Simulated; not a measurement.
# F2S2Er2, PBEsol: a self-consistent calculation at fixed positions

Program: an electronic-structure code (development build), plane waves with its own PAW datasets. The cell is strained, with displaced atoms. It was generated, and needn't be a real material.

## Input

Lengths are in Å, energies in eV and positions fractional. Keys for the starting density, mixing and convergence are left out.

```yaml
crystal:
  lattice:
    - [3.600531, -0.139258, 0.006976]
    - [-0.139258, 3.693882, -0.012141]
    - [0.012687, -0.022083, 6.772636]
  atoms:
    - { symbol: F, position: [0.687606, 0.237764, 0.002193] }
    - { symbol: F, position: [0.300218, 0.731575, 0.981555] }
    - { symbol: S, position: [0.185696, 0.244192, 0.640166] }
    - { symbol: S, position: [0.797958, 0.770793, 0.335199] }
    - { symbol: Er, position: [0.296996, 0.269353, 0.218882], spin: 3, spin_axis: [0.00187, -0.00326, 0.99999] }
    - { symbol: Er, position: [0.776771, 0.77728, 0.784134], spin: -3, spin_axis: [0.00187, -0.00326, 0.99999] }
kpoints:
  mp_grid: { grid: [5, 5, 3], shift: [0.0, 0.0, 0.0] }
magnetization:
  noncollinear: true
  spin_orbit: false
scf:
  occupations: { method: gaussian, width: 0.1204 }
hamiltonian:
  pseudopotentials: { kind: paw }
  xc: pbesol
basis:
  ecutwfc: 420
```

## Result

- Free energy: -27327.6858 eV per cell, -4554.6143 eV per atom (its zero depends on the PAW datasets)
- Energy extrapolated to zero smearing: -27327.6788 eV per cell
- Valence electrons: 70
- k-points at the start of the run: 38
- Spin: spinor wavefunctions
- Total spin moment of the cell: about (0.0, 0.0, 0.0) μB

Electrons near each atom are the smooth valence density's integral over a sphere (radii in Å: F 0.96, S 1.32, Er 1.40). The spheres may overlap, only waves up to 11 Å⁻¹ are summed, and the values aren't ionic charges. The spin moments are the program's own, under a smooth weight round each atom that overlaps its neighbours', so an atom can show some of a neighbour's spin and they needn't add up to the total.

| Atom | Electrons | Spin moment (x, y, z), μB |
|---|---|---|
| F 1 | 6.79 | 0.00, 0.00, 0.04 |
| F 2 | 6.77 | 0.00, 0.00, -0.04 |
| S 3 | 5.49 | 0.00, 0.00, -0.06 |
| S 4 | 5.47 | 0.00, 0.00, 0.03 |
| Er 5 | 20.13 | 0.01, -0.01, 2.68 |
| Er 6 | 20.10 | -0.01, 0.01, -2.68 |

Long-wave Fourier components of the smooth valence density, as its integral over the cell times exp(-iG·r), in electrons:

| h k l | d, Å | Re | Im |
|---|---|---|---|
| 0 0 1 | 6.772 | 15.4 | 0.15 |
| 0 1 0 | 3.686 | 1.15 | -0.17 |
| 1 0 0 | 3.593 | -3.69 | 0.43 |
| 0 0 2 | 3.386 | -19.4 | 1.36 |
| 0 1 -1 | 3.246 | 24.8 | -3.42 |
| 0 1 1 | 3.229 | -25.4 | 4.59 |
| 1 0 1 | 3.178 | -28.7 | 7.27 |
| 1 0 -1 | 3.169 | 17.8 | -6.18 |
| 1 -1 0 | 2.677 | 21.1 | -1.31 |
| 0 1 -2 | 2.502 | 13.7 | -1.84 |
| 1 -1 1 | 2.495 | -9.11 | -0.70 |
| 0 1 2 | 2.486 | -15.3 | 1.07 |
| 1 -1 -1 | 2.483 | -2.65 | 0.36 |
| 1 1 0 | 2.480 | -17.3 | 10.4 |

This state isn't known to be the ground state. An open f shell has many self-consistent states, and a run often ends in a higher one.
